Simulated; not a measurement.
# O4Au2In2As, PBE: a self-consistent calculation at fixed positions

Program: an electronic-structure code (development build), plane waves with its own PAW datasets. The cell is a crystal's, with a point defect. It was generated, and needn't be a real material.

## Input

Lengths are in Å, energies in eV and positions fractional. Keys for the starting density, mixing and convergence are left out.

```yaml
crystal:
  lattice:
    - [1.824199, 3.190425, 0.006836]
    - [-1.807583, 3.180832, -0.000895]
    - [0.029035, 0.012883, 13.616616]
  atoms:
    - { symbol: O, position: [0.314166, 0.31504, 0.078053] }
    - { symbol: O, position: [0.66119, 0.660891, 0.583631] }
    - { symbol: O, position: [0.346201, 0.333514, 0.418945] }
    - { symbol: O, position: [0.666704, 0.663325, 0.912228] }
    - { symbol: Au, position: [0.337974, 0.336175, 0.254326] }
    - { symbol: Au, position: [0.677992, 0.670285, 0.742215] }
    - { symbol: In, position: [0.994542, 0.993608, 0.99674] }
    - { symbol: In, position: [0.999905, 0.992976, 0.501005] }
    - { symbol: As, position: [0.634213, 0.52982, 0.371685] }
kpoints:
  mp_grid: { grid: [6, 6, 2], shift: [0.0, 0.5, 0.0] }
magnetization:
  spin_polarized: false
scf:
  occupations: { method: fermi_dirac }
  lower_state_search: "off"
hamiltonian:
  pseudopotentials: { kind: paw }
  xc: pbe
basis:
  ecutwfc: 420
```

## Result

- Free energy: -44611.5601 eV per cell, -4956.8400 eV per atom (its zero depends on the PAW datasets)
- Energy extrapolated to zero smearing: -44611.5179 eV per cell
- Valence electrons: 103
- k-points at the start of the run: 36
- Spin: not polarised

Electrons near each atom are the smooth valence density's integral over a sphere (radii in Å: O 0.95, Au 1.40, In 1.40, As 1.40). The spheres may overlap, only waves up to 11 Å⁻¹ are summed, and the values aren't ionic charges.

| Atom | Electrons |
|---|---|
| O 1 | 5.47 |
| O 2 | 5.52 |
| O 3 | 5.85 |
| O 4 | 5.47 |
| Au 5 | 17.87 |
| Au 6 | 17.58 |
| In 7 | 11.15 |
| In 8 | 11.48 |
| As 9 | 15.22 |

Long-wave Fourier components of the smooth valence density, as its integral over the cell times exp(-iG·r), in electrons:

| h k l | d, Å | Re | Im |
|---|---|---|---|
| 0 0 1 | 13.617 | -11.5 | -9.79 |
| 0 0 2 | 6.808 | -0.53 | 13.4 |
| 0 0 3 | 4.539 | 12.5 | -7.26 |
| 0 0 4 | 3.404 | 22.2 | 0.25 |
| 1 1 0 | 3.186 | -1.07 | -7.82 |
| 1 0 0 | 3.162 | -12.1 | 8.49 |
| 0 1 0 | 3.148 | -15.5 | 2.48 |
| 1 1 1 | 3.103 | 17.3 | 1.24 |
| 1 1 -1 | 3.101 | -26.1 | 10.8 |
| 1 0 1 | 3.083 | -17.2 | 0.14 |
| 1 0 -1 | 3.077 | 28.9 | -11.5 |
| 0 1 -1 | 3.069 | 34.7 | -9.14 |
| 0 1 1 | 3.065 | -19.2 | 5.45 |
| 1 1 2 | 2.887 | 27.6 | 6.68 |

This state isn't known to be the ground state.
